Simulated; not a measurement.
# RhF6O2, a composed functional: a self-consistent calculation at fixed positions

Program: an electronic-structure code (development build), plane waves with its own PAW datasets. The cell is a slab in vacuum. It was generated, and needn't be a real material.

## Input

Lengths are in Å, energies in eV and positions fractional. Keys for the starting density, mixing and convergence are left out.

```yaml
crystal:
  lattice:
    - [4.910471, 0.0, 0.0]
    - [1.079566, 5.026238, 0.0]
    - [0.0, 0.0, 21.36958089]
  atoms:
    - { symbol: Rh, position: [0.994506, 0.184119, 0.57995215] }
    - { symbol: F, position: [0.080327, 0.355048, 0.50908004] }
    - { symbol: F, position: [0.913781, 0.805613, 0.42485246] }
    - { symbol: O, position: [0.541731, 0.659265, 0.48115453] }
    - { symbol: O, position: [0.465598, 0.489002, 0.45644] }
    - { symbol: F, position: [0.23542, 0.857006, 0.55696679] }
    - { symbol: F, position: [0.770568, 0.518253, 0.60223834] }
    - { symbol: F, position: [0.300348, 0.066043, 0.39776166] }
    - { symbol: F, position: [0.693811, 0.098831, 0.53492642] }
kpoints:
  mp_grid: { grid: [4, 4, 1], shift: [0.5, 0.5, 0.0] }
magnetization:
  spin_polarized: false
scf:
  occupations: { method: fermi_dirac }
  lower_state_search: "off"
hamiltonian:
  pseudopotentials: { kind: paw }
  xc: { exchange: rpw86, correlation: lda }
efield:
  axis: 3
  dipole_correction: true
basis:
  ecutwfc: 420
```

## Result

- Free energy: -12588.9544 eV per cell, -1398.7727 eV per atom (its zero depends on the PAW datasets)
- Energy extrapolated to zero smearing: -12588.7158 eV per cell
- Valence electrons: 71
- k-points at the start of the run: 8
- Spin: not polarised

Electrons near each atom are the smooth valence density's integral over a sphere (radii in Å: Rh 1.40, F 0.96, O 0.95). The spheres may overlap, only waves up to 11 Å⁻¹ are summed, and the values aren't ionic charges.

| Atom | Electrons |
|---|---|
| Rh 1 | 16.56 |
| F 2 | 6.63 |
| F 3 | 6.36 |
| O 4 | 5.94 |
| O 5 | 5.95 |
| F 6 | 6.64 |
| F 7 | 6.66 |
| F 8 | 6.34 |
| F 9 | 6.61 |

Long-wave Fourier components of the smooth valence density, as its integral over the cell times exp(-iG·r), in electrons:

| h k l | d, Å | Re | Im |
|---|---|---|---|
| 0 0 1 | 21.370 | -64.0 | 6.81 |
| 0 0 2 | 10.685 | 45.4 | -11.8 |
| 0 0 3 | 7.123 | -21.4 | 13.8 |
| 0 0 4 | 5.342 | -0.55 | -12.7 |
| 0 1 0 | 5.026 | 4.61 | -8.09 |
| 0 1 1 | 4.893 | 2.74 | 5.23 |
| 0 1 -1 | 4.893 | -10.0 | 8.84 |
| 1 0 0 | 4.801 | 12.0 | 0.92 |
| 1 0 1 | 4.684 | -15.3 | 6.80 |
| 1 0 -1 | 4.684 | -4.89 | -8.22 |
| 0 1 2 | 4.548 | -10.4 | -2.90 |
| 0 1 -2 | 4.548 | 12.4 | -5.72 |
| 1 0 2 | 4.379 | 12.8 | -12.7 |
| 1 0 -2 | 4.379 | -2.72 | 13.1 |

This state isn't known to be the ground state.
